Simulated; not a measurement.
# Ge, r2SCAN: a self-consistent calculation at fixed positions

Program: an electronic-structure code (development build), plane waves with its own PAW datasets. The cell is a known structure type with other elements put in, at an estimated volume. It was generated, and needn't be a real material.

## Input

Lengths are in Å, energies in eV and positions fractional. Keys for the starting density, mixing and convergence are left out.

```yaml
crystal:
  lattice:
    - [0.0, 2.892036, 0.0]
    - [2.892036, 0.0, 0.0]
    - [1.446018, 1.446018, -2.200604]
  atoms:
    - { symbol: Ge, position: [0.0, 0.0, 0.0] }
kpoints:
  mp_grid: { grid: [7, 7, 8], shift: [0.0, 0.0, 0.5] }
magnetization:
  spin_polarized: false
scf:
  occupations: { method: fermi_dirac }
  lower_state_search: "off"
hamiltonian:
  pseudopotentials: { kind: paw }
  xc: r2scan
basis:
  ecutwfc: 500
```

## Result

- Free energy: -4302.3334 eV per cell, -4302.3334 eV per atom (its zero depends on the PAW datasets)
- Energy extrapolated to zero smearing: -4302.3269 eV per cell
- Valence electrons: 14
- k-points at the start of the run: 112
- Spin: not polarised

Electrons near each atom are the smooth valence density's integral over a sphere (radii in Å: Ge 1.40). The spheres may overlap, only waves up to 11 Å⁻¹ are summed, and the values aren't ionic charges.

| Atom | Electrons |
|---|---|
| Ge 1 | 12.76 |

Long-wave Fourier components of the smooth valence density, as its integral over the cell times exp(-iG·r), in electrons:

| h k l | d, Å | Re | Im |
|---|---|---|---|
| 0 1 0 | 2.417 | 8.39 | 0.00 |
| 1 0 0 | 2.417 | 8.39 | 0.00 |
| 0 1 1 | 2.417 | 8.39 | 0.00 |
| 1 0 1 | 2.417 | 8.39 | 0.00 |
| 0 0 1 | 2.201 | 7.83 | 0.00 |
| 1 1 1 | 2.045 | 7.39 | 0.00 |
| 1 -1 0 | 2.045 | 7.39 | 0.00 |
| 1 1 0 | 1.498 | 5.64 | 0.00 |
| 1 1 2 | 1.498 | 5.63 | 0.00 |
| 1 -1 1 | 1.498 | 5.63 | 0.00 |
| 1 -1 -1 | 1.498 | 5.63 | 0.00 |
| 0 2 1 | 1.446 | 5.44 | 0.00 |
| 2 0 1 | 1.446 | 5.44 | 0.00 |
| 0 1 -1 | 1.308 | 4.84 | 0.00 |

This state isn't known to be the ground state.
